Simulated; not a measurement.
# Cs4Cd2Sn2, r2SCAN: a self-consistent calculation at fixed positions

Program: an electronic-structure code (development build), plane waves with its own PAW datasets. The cell is a known structure type with other elements put in, at an estimated volume. It was generated, and needn't be a real material.

## Input

Lengths are in Å, energies in eV and positions fractional. Keys for the starting density, mixing and convergence are left out.

```yaml
crystal:
  lattice:
    - [5.747021, 0.0, 0.0]
    - [-2.87351, 4.97707, 0.0]
    - [0.0, 0.0, 11.644915]
  atoms:
    - { symbol: Cs, position: [0.3333, 0.6667, 0.4184] }
    - { symbol: Cs, position: [0.6666, 0.3333, 0.9184] }
    - { symbol: Cs, position: [0.3333, 0.6667, 0.0816] }
    - { symbol: Cs, position: [0.6667, 0.3334, 0.5816] }
    - { symbol: Cd, position: [0.0, 0.0, 0.25] }
    - { symbol: Cd, position: [0.0, 0.0, 0.75] }
    - { symbol: Sn, position: [0.3333, 0.6667, 0.75] }
    - { symbol: Sn, position: [0.6666, 0.3333, 0.25] }
kpoints:
  mp_grid: { grid: [4, 4, 2], shift: [0.0, 0.0, 0.5] }
magnetization:
  spin_polarized: false
scf:
  occupations: { method: fermi_dirac, width: 0.1109 }
  lower_state_search: "off"
hamiltonian:
  pseudopotentials: { kind: paw }
  xc: r2scan
basis:
  ecutwfc: 500
```

## Result

- Free energy: -51358.3657 eV per cell, -6419.7957 eV per atom (its zero depends on the PAW datasets)
- Energy extrapolated to zero smearing: -51358.3146 eV per cell
- Valence electrons: 104
- k-points at the start of the run: 16
- Spin: not polarised

Electrons near each atom are the smooth valence density's integral over a sphere (radii in Å: Cs 1.40, Cd 1.40, Sn 1.40). The spheres may overlap, only waves up to 11 Å⁻¹ are summed, and the values aren't ionic charges.

| Atom | Electrons |
|---|---|
| Cs 1 | 6.71 |
| Cs 2 | 6.71 |
| Cs 3 | 6.71 |
| Cs 4 | 6.71 |
| Cd 5 | 18.62 |
| Cd 6 | 18.62 |
| Sn 7 | 12.18 |
| Sn 8 | 12.18 |

Long-wave Fourier components of the smooth valence density, as its integral over the cell times exp(-iG·r), in electrons:

| h k l | d, Å | Re | Im |
|---|---|---|---|
| 0 0 2 | 5.822 | -46.4 | 0.00 |
| 0 1 0 | 4.977 | 11.2 | 0.00 |
| 1 0 0 | 4.977 | 11.2 | -0.01 |
| 1 -1 0 | 4.977 | 11.2 | -0.01 |
| 0 1 1 | 4.577 | -9.92 | 0.00 |
| 0 1 -1 | 4.577 | 9.92 | 0.00 |
| 1 0 1 | 4.577 | 9.91 | 0.00 |
| 1 0 -1 | 4.577 | -9.92 | -0.01 |
| 1 -1 1 | 4.577 | -9.92 | 0.00 |
| 1 -1 -1 | 4.577 | 9.92 | 0.00 |
| 0 1 2 | 3.783 | -25.6 | 0.00 |
| 0 1 -2 | 3.783 | -25.6 | 0.00 |
| 1 0 2 | 3.783 | -25.6 | 0.00 |
| 1 0 -2 | 3.783 | -25.6 | 0.00 |

This state isn't known to be the ground state.
